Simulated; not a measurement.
# W2Cl8Se2, r2SCAN: a self-consistent calculation at fixed positions

Program: an electronic-structure code (development build), plane waves with its own PAW datasets. The cell is a known structure type with other elements put in, at an estimated volume. It was generated, and needn't be a real material.

## Input

Lengths are in Å, energies in eV and positions fractional. Keys for the starting density, mixing and convergence are left out.

```yaml
crystal:
  lattice:
    - [8.304225, 0.0, 0.0]
    - [-2.213972, 5.696168, 0.0]
    - [-1.715387, -0.141788, 6.728258]
  atoms:
    - { symbol: W, position: [0.7827, 0.1353, 0.2467] }
    - { symbol: W, position: [0.2173, 0.8647, 0.7533] }
    - { symbol: Cl, position: [0.5299, 0.0807, 0.2646] }
    - { symbol: Cl, position: [0.4701, 0.9193, 0.7354] }
    - { symbol: Cl, position: [0.0823, 0.1162, 0.3475] }
    - { symbol: Cl, position: [0.9177, 0.8838, 0.6525] }
    - { symbol: Se, position: [0.7067, 0.3079, 0.9685] }
    - { symbol: Se, position: [0.2933, 0.6921, 0.0315] }
    - { symbol: Cl, position: [0.7135, 0.4502, 0.4478] }
    - { symbol: Cl, position: [0.2865, 0.5498, 0.5522] }
    - { symbol: Cl, position: [0.8963, 0.7507, 0.1564] }
    - { symbol: Cl, position: [0.1037, 0.2493, 0.8436] }
kpoints:
  mp_grid: { grid: [3, 3, 3], shift: [0.0, 0.0, 0.0] }
magnetization:
  spin_polarized: false
scf:
  occupations: { method: fermi_dirac }
  lower_state_search: "off"
hamiltonian:
  pseudopotentials: { kind: paw }
  xc: r2scan
basis:
  ecutwfc: 500
```

## Result

- Free energy: -40415.3971 eV per cell, -3367.9498 eV per atom (its zero depends on the PAW datasets)
- Energy extrapolated to zero smearing: -40415.2763 eV per cell
- Valence electrons: 116
- k-points at the start of the run: 14
- Spin: not polarised

Electrons near each atom are the smooth valence density's integral over a sphere (radii in Å: W 1.40, Cl 1.28, Se 1.40). The spheres may overlap, only waves up to 11 Å⁻¹ are summed, and the values aren't ionic charges.

| Atom | Electrons |
|---|---|
| W 1 | 12.65 |
| W 2 | 12.65 |
| Cl 3 | 6.54 |
| Cl 4 | 6.54 |
| Cl 5 | 6.23 |
| Cl 6 | 6.23 |
| Se 7 | 15.15 |
| Se 8 | 15.15 |
| Cl 9 | 6.15 |
| Cl 10 | 6.15 |
| Cl 11 | 6.13 |
| Cl 12 | 6.13 |

Long-wave Fourier components of the smooth valence density, as the integral over the cell of the density times exp(-iG·r), in electrons:

| h k l | d, Å | Re | Im |
|---|---|---|---|
| 1 0 0 | 7.517 | 2.91 | 0.00 |
| 0 0 1 | 6.728 | 16.4 | 0.00 |
| 1 0 -1 | 5.739 | -28.1 | 0.00 |
| 0 1 0 | 5.695 | 12.2 | 0.00 |
| 1 -1 0 | 5.602 | -29.6 | 0.00 |
| 1 -1 -1 | 4.681 | -29.6 | 0.00 |
| 1 0 1 | 4.508 | 16.8 | 0.00 |
| 0 1 -1 | 4.393 | 8.43 | 0.00 |
| 0 1 1 | 4.302 | -17.3 | 0.00 |
| 1 -1 1 | 4.007 | -13.5 | 0.00 |
| 1 1 0 | 3.916 | 36.0 | 0.00 |
| 2 -1 0 | 3.827 | 38.8 | 0.00 |
| 2 0 0 | 3.759 | -30.2 | 0.00 |
| 2 -1 -1 | 3.711 | 16.5 | 0.00 |

This state isn't known to be the ground state.
